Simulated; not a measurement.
# Al11Mn4, r2SCAN: a self-consistent calculation at fixed positions

Program: an electronic-structure code (development build), plane waves with its own PAW datasets. The cell matches entry 2106101 of the Crystallography Open Database, at 1.032 times its volume per atom.

## Input

Lengths are in Å, energies in eV and positions fractional. Keys for the starting density, mixing and convergence are left out.

```yaml
crystal:
  lattice:
    - [5.148606, 0.0, 0.0]
    - [-2.334334, 8.663441, 0.0]
    - [-0.927527, -0.189948, 5.015561]
  atoms:
    - { symbol: Al, position: [0.7196, 0.3702, 0.1802] }
    - { symbol: Al, position: [0.2804, 0.6298, 0.8198] }
    - { symbol: Al, position: [0.0, 0.0, 0.0] }
    - { symbol: Al, position: [0.8932, 0.1242, 0.4833] }
    - { symbol: Al, position: [0.1068, 0.8758, 0.5167] }
    - { symbol: Mn, position: [0.85543, 0.39943, 0.69743] }
    - { symbol: Mn, position: [0.14457, 0.60057, 0.30257] }
    - { symbol: Al, position: [0.1705, 0.3214, 0.0547] }
    - { symbol: Al, position: [0.8295, 0.6786, 0.9453] }
    - { symbol: Al, position: [0.5327, 0.1255, 0.8439] }
    - { symbol: Al, position: [0.4673, 0.8745, 0.1561] }
    - { symbol: Mn, position: [0.38915, 0.13307, 0.33365] }
    - { symbol: Mn, position: [0.61085, 0.86693, 0.66635] }
    - { symbol: Al, position: [0.3316, 0.3717, 0.5738] }
    - { symbol: Al, position: [0.6684, 0.6283, 0.4262] }
kpoints:
  mp_grid: { grid: [4, 2, 4], shift: [0.0, 0.5, 0.0] }
magnetization:
  spin_polarized: false
scf:
  occupations: { method: fermi_dirac }
  lower_state_search: "off"
hamiltonian:
  pseudopotentials: { kind: paw }
  xc: r2scan
basis:
  ecutwfc: 500
```

## Result

- Free energy: -21562.3546 eV per cell, -1437.4903 eV per atom (its zero depends on the PAW datasets)
- Energy extrapolated to zero smearing: -21562.2509 eV per cell
- Valence electrons: 93
- k-points at the start of the run: 16
- Spin: not polarised

Electrons near each atom are the smooth valence density's integral over a sphere (radii in Å: Al 1.40, Mn 1.40). The spheres may overlap, only waves up to 11 Å⁻¹ are summed, and the values aren't ionic charges.

| Atom | Electrons |
|---|---|
| Al 1 | 2.31 |
| Al 2 | 2.31 |
| Al 3 | 2.30 |
| Al 4 | 2.17 |
| Al 5 | 2.17 |
| Mn 6 | 14.65 |
| Mn 7 | 14.65 |
| Al 8 | 2.30 |
| Al 9 | 2.30 |
| Al 10 | 2.18 |
| Al 11 | 2.18 |
| Mn 12 | 14.82 |
| Mn 13 | 14.82 |
| Al 14 | 2.31 |
| Al 15 | 2.31 |

Long-wave Fourier components of the smooth valence density, as the integral over the cell of the density times exp(-iG·r), in electrons:

| h k l | d, Å | Re | Im |
|---|---|---|---|
| 0 1 0 | 8.657 | -3.40 | 0.00 |
| 0 0 1 | 5.016 | -19.9 | 0.00 |
| 1 0 0 | 4.885 | -3.66 | 0.00 |
| 1 -1 0 | 4.832 | -23.5 | 0.00 |
| 0 1 -1 | 4.413 | 0.94 | 0.00 |
| 0 2 0 | 4.329 | 4.36 | 0.00 |
| 0 1 1 | 4.270 | -3.98 | 0.00 |
| 1 0 -1 | 3.877 | 33.7 | 0.00 |
| 1 1 0 | 3.845 | -23.4 | 0.00 |
| 1 -1 -1 | 3.801 | 20.9 | 0.00 |
| 1 -2 0 | 3.768 | 36.7 | 0.00 |
| 0 2 -1 | 3.340 | 36.0 | 0.00 |
| 1 1 -1 | 3.323 | -11.7 | 0.00 |
| 1 -1 1 | 3.228 | -7.24 | 0.00 |

This state isn't known to be the ground state. Spin polarisation was switched off, and a magnetic state may lie much lower.
